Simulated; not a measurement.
# Pt4Ho2, a composed functional: a self-consistent calculation at fixed positions

Program: an electronic-structure code (development build), plane waves with its own PAW datasets. The cell is a slab in vacuum. It was generated, and needn't be a real material.

## Input

Lengths are in Å, energies in eV and positions fractional. Keys for the starting density, mixing and convergence are left out.

```yaml
crystal:
  lattice:
    - [5.418518, 0.0, 0.0]
    - [2.654211, 4.442938, 0.0]
    - [0.0, 0.0, 13.127653]
  atoms:
    - { symbol: Pt, position: [0.67393, 0.68371, 0.070102] }
    - { symbol: Pt, position: [0.191125, 0.694631, 0.059097] }
    - { symbol: Pt, position: [0.850008, 0.878185, 0.219338] }
    - { symbol: Pt, position: [0.67706, 0.189861, 0.061926] }
    - { symbol: Ho, position: [0.177303, 0.220367, 0.195331] }
    - { symbol: Ho, position: [0.492389, 0.557213, 0.275259] }
kpoints:
  mp_grid: { grid: [4, 4, 1], shift: [0.0, 0.5, 0.0] }
magnetization:
  spin_polarized: false
scf:
  occupations: { method: fermi_dirac, width: 0.0657 }
  lower_state_search: "off"
hamiltonian:
  pseudopotentials: { kind: paw }
  xc: { exchange: b88, correlation: none }
basis:
  ecutwfc: 420
```

## Result

- Free energy: -72217.4145 eV per cell, -12036.2357 eV per atom (its zero depends on the PAW datasets)
- Energy extrapolated to zero smearing: -72217.1163 eV per cell
- Valence electrons: 114
- k-points at the start of the run: 8
- Spin: not polarised

Electrons near each atom are the smooth valence density's integral over a sphere (radii in Å: Pt 1.40, Ho 1.40). The spheres may overlap, only waves up to 11 Å⁻¹ are summed, and the values aren't ionic charges.

| Atom | Electrons |
|---|---|
| Pt 1 | 17.10 |
| Pt 2 | 17.03 |
| Pt 3 | 17.12 |
| Pt 4 | 17.14 |
| Ho 5 | 18.98 |
| Ho 6 | 18.93 |

Long-wave Fourier components of the smooth valence density, as its integral over the cell times exp(-iG·r), in electrons:

| h k l | d, Å | Re | Im |
|---|---|---|---|
| 0 0 1 | 13.128 | 55.4 | -76.8 |
| 0 0 2 | 6.564 | -13.8 | -46.6 |
| 1 0 0 | 4.652 | -8.58 | 8.02 |
| 1 1 0 | 4.601 | 11.9 | 7.97 |
| 0 1 0 | 4.443 | -7.48 | 12.4 |
| 1 0 1 | 4.385 | 1.49 | 12.4 |
| 1 0 -1 | 4.385 | -2.14 | 3.34 |
| 0 0 3 | 4.376 | 0.70 | -3.84 |
| 1 1 1 | 4.342 | 5.36 | 3.43 |
| 1 1 -1 | 4.342 | 1.27 | 13.1 |
| 0 1 1 | 4.208 | 5.73 | 11.6 |
| 0 1 -1 | 4.208 | -4.80 | 2.52 |
| 1 0 2 | 3.795 | 2.05 | 1.95 |
| 1 0 -2 | 3.795 | -6.06 | 14.7 |

This state isn't known to be the ground state.
